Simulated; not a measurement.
# Ti2Cl2O2Cd, PBE: a self-consistent calculation at fixed positions

Program: an electronic-structure code (development build), plane waves with its own PAW datasets. The cell is a crystal's, with a point defect. It was generated, and needn't be a real material.

## Input

Lengths are in Å, energies in eV and positions fractional. Keys for the starting density, mixing and convergence are left out.

```yaml
crystal:
  lattice:
    - [4.110704, -0.049141, 0.005236]
    - [-0.043825, 3.788472, 0.018474]
    - [0.011094, 0.043889, 8.673472]
  atoms:
    - { symbol: Ti, position: [0.038993, 0.548148, 0.105931] }
    - { symbol: Ti, position: [0.446657, 0.048361, 0.863532] }
    - { symbol: Cl, position: [0.054283, 0.974445, 0.338516] }
    - { symbol: Cl, position: [0.539953, 0.497887, 0.668331] }
    - { symbol: O, position: [0.04012, 0.020103, 0.951578] }
    - { symbol: O, position: [0.543597, 0.444136, 0.062748] }
    - { symbol: Cd, position: [0.907305, 0.887628, 0.590994] }
kpoints:
  mp_grid: { grid: [5, 5, 2], shift: [0.5, 0.0, 0.0] }
magnetization:
  spin_polarized: false
scf:
  occupations: { method: fermi_dirac }
  lower_state_search: "off"
hamiltonian:
  pseudopotentials: { kind: paw }
  xc: pbe
basis:
  ecutwfc: 420
```

## Result

- Free energy: -16550.9619 eV per cell, -2364.4231 eV per atom (its zero depends on the PAW datasets)
- Energy extrapolated to zero smearing: -16550.8302 eV per cell
- Valence electrons: 70
- k-points at the start of the run: 26
- Spin: not polarised

Electrons near each atom are the smooth valence density's integral over a sphere (radii in Å: Ti 1.40, Cl 1.28, O 0.95, Cd 1.40). The spheres may overlap, only waves up to 11 Å⁻¹ are summed, and the values aren't ionic charges.

| Atom | Electrons |
|---|---|
| Ti 1 | 10.67 |
| Ti 2 | 11.04 |
| Cl 3 | 6.30 |
| Cl 4 | 6.44 |
| O 5 | 5.65 |
| O 6 | 5.57 |
| Cd 7 | 19.04 |

Long-wave Fourier components of the smooth valence density, as its integral over the cell times exp(-iG·r), in electrons:

| h k l | d, Å | Re | Im |
|---|---|---|---|
| 0 0 1 | 8.673 | 4.49 | 11.4 |
| 0 0 2 | 4.337 | 10.7 | -15.1 |
| 1 0 0 | 4.110 | 13.4 | 3.29 |
| 0 1 0 | 3.788 | 12.0 | 8.15 |
| 1 0 1 | 3.718 | -14.4 | -18.1 |
| 1 0 -1 | 3.710 | -4.49 | -2.10 |
| 0 1 1 | 3.484 | -11.9 | 2.52 |
| 0 1 -1 | 3.458 | -8.49 | -22.7 |
| 1 0 2 | 2.987 | 18.8 | -9.43 |
| 1 0 -2 | 2.979 | -2.59 | 15.2 |
| 0 0 3 | 2.891 | 4.24 | 9.24 |
| 0 1 2 | 2.867 | 12.9 | 17.6 |
| 0 1 -2 | 2.839 | -8.08 | -12.3 |
| 1 -1 0 | 2.818 | 14.0 | -11.7 |

This state isn't known to be the ground state.
